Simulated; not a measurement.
# IrTm, a composed functional: a self-consistent calculation at fixed positions

Program: an electronic-structure code (development build), plane waves with its own PAW datasets. The cell is a known structure type with other elements put in, at an estimated volume. It was generated, and needn't be a real material.

## Input

Lengths are in Å, energies in eV and positions fractional. Keys for the starting density, mixing and convergence are left out.

```yaml
crystal:
  lattice:
    - [3.343212, 0.0, 0.0]
    - [0.0, 3.343212, 0.0]
    - [0.0, 0.0, 3.343212]
  atoms:
    - { symbol: Ir, position: [0.0, 0.0, 0.0] }
    - { symbol: Tm, position: [0.5, 0.5, 0.5] }
kpoints:
  mp_grid: { grid: [3, 3, 3], shift: [0, 0, 0] }
magnetization:
  spin_polarized: false
scf:
  occupations: { method: gaussian, width: 0.0174 }
hamiltonian:
  pseudopotentials: { kind: paw }
  xc:
    exchange: pbe
    correlation: pbe
    exx: { coeff: 0.277, omega: 0.232 }
basis:
  ecutwfc: 420
```

## Result

The hybrid ran on the mesh above. Its free energy and density were then corrected to a 5×5×5 mesh, by adding the change that a PBE run showed between the two meshes.

- Free energy: -24847.7700 eV per cell, -12423.8850 eV per atom (its zero depends on the PAW datasets)
- Valence electrons: 40
- k-points at the start of the run: 4
- Spin: not polarised

Electrons near each atom are the smooth valence density's integral over a sphere (radii in Å: Ir 1.40, Tm 1.40). The spheres may overlap, only waves up to 11 Å⁻¹ are summed, and the values aren't ionic charges.

| Atom | Electrons |
|---|---|
| Ir 1 | 16.07 |
| Tm 2 | 20.94 |

Long-wave Fourier components of the smooth valence density, as its integral over the cell times exp(-iG·r), in electrons:

| h k l | d, Å | Re | Im |
|---|---|---|---|
| 0 0 1 | 3.343 | -5.52 | 0.00 |
| 0 1 0 | 3.343 | -5.52 | 0.00 |
| 1 0 0 | 3.343 | -5.52 | 0.00 |
| 0 1 1 | 2.364 | 20.7 | 0.00 |
| 0 1 -1 | 2.364 | 20.7 | 0.00 |
| 1 0 1 | 2.364 | 20.7 | 0.00 |
| 1 0 -1 | 2.364 | 20.7 | 0.00 |
| 1 1 0 | 2.364 | 20.7 | 0.00 |
| 1 -1 0 | 2.364 | 20.7 | 0.00 |
| 1 1 1 | 1.930 | -5.83 | 0.00 |
| 1 1 -1 | 1.930 | -5.83 | 0.00 |
| 1 -1 1 | 1.930 | -5.83 | 0.00 |
| 1 -1 -1 | 1.930 | -5.83 | 0.00 |
| 0 0 2 | 1.672 | 13.2 | 0.00 |

A later search on this cell and these settings reached a state 278 meV per atom lower, so the state above isn't the ground state.
